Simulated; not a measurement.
# CoFePt, LDA: a self-consistent calculation at fixed positions

Program: an electronic-structure code (development build), plane waves with its own PAW datasets. The cell is a known structure type with other elements put in, at an estimated volume. It was generated, and needn't be a real material.

## Input

Lengths are in Å, energies in eV and positions fractional. Keys for the starting density, mixing and convergence are left out.

```yaml
crystal:
  lattice:
    - [2.67060431, 0.0, 0.0]
    - [-1.33530215, 2.31281117, 0.0]
    - [0.0, 0.0, 6.54148502]
  atoms:
    - { symbol: Co, position: [0.0, 0.0, 0.0], spin: 1.67, spin_axis: [0.91893, -0.23989, 0.31309] }
    - { symbol: Fe, position: [0.333333333, 0.666666667, 0.333333333], spin: 2.23, spin_axis: [-0.22898, -0.06082, -0.97153] }
    - { symbol: Pt, position: [0.666666667, 0.333333333, 0.666666667] }
kpoints:
  mp_grid: { grid: [8, 8, 3], shift: [0.0, 0.0, 0.0] }
magnetization:
  noncollinear: true
  spin_orbit: false
scf:
  occupations: { method: gaussian, width: 0.0578 }
hamiltonian:
  pseudopotentials: { kind: paw }
  xc: lda
basis:
  ecutwfc: 420
```

## Result

The moments were held by a constraint that the input above leaves out: spin_locking {"lock_directions": true}.

- Free energy: -21726.9943 eV per cell, -7242.3314 eV per atom (its zero depends on the PAW datasets)
- Energy extrapolated to zero smearing: -21726.9906 eV per cell
- Valence electrons: 51
- k-points at the start of the run: 25
- Spin: spinor wavefunctions
- Total spin moment of the cell: about (1.0, -0.6, -2.2) μB

Electrons near each atom are the smooth valence density's integral over a sphere (radii in Å: Co 1.39, Fe 1.40, Pt 1.40). The spheres may overlap, only waves up to 11 Å⁻¹ are summed, and the values aren't ionic charges. The spin moments are the program's own, under a smooth weight round each atom that overlaps its neighbours', so an atom can show some of a neighbour's spin and they needn't add up to the total.

| Atom | Electrons | Spin moment (x, y, z), μB |
|---|---|---|
| Co 1 | 16.59 | 1.49, -0.39, 0.50 |
| Fe 2 | 15.63 | -0.59, -0.16, -2.50 |
| Pt 3 | 17.28 | 0.09, -0.04, -0.10 |

Long-wave Fourier components of the smooth valence density, as its integral over the cell times exp(-iG·r), in electrons:

| h k l | d, Å | Re | Im |
|---|---|---|---|
| 0 0 1 | 6.542 | 0.42 | 1.10 |
| 0 0 2 | 3.271 | 1.29 | 0.24 |
| 0 1 0 | 2.313 | 1.93 | 1.30 |
| 1 0 0 | 2.313 | 1.93 | -1.30 |
| 1 -1 0 | 2.313 | 1.93 | 1.30 |
| 0 1 1 | 2.180 | 26.6 | 0.00 |
| 0 1 -1 | 2.180 | 2.04 | -1.48 |
| 1 0 1 | 2.180 | 2.04 | 1.48 |
| 1 0 -1 | 2.180 | 26.6 | 0.00 |
| 1 -1 1 | 2.180 | 26.6 | 0.00 |
| 1 -1 -1 | 2.180 | 2.04 | -1.48 |
| 0 0 3 | 2.180 | 26.6 | 0.00 |
| 0 1 2 | 1.888 | 2.24 | -1.90 |
| 0 1 -2 | 1.888 | 22.6 | 0.00 |
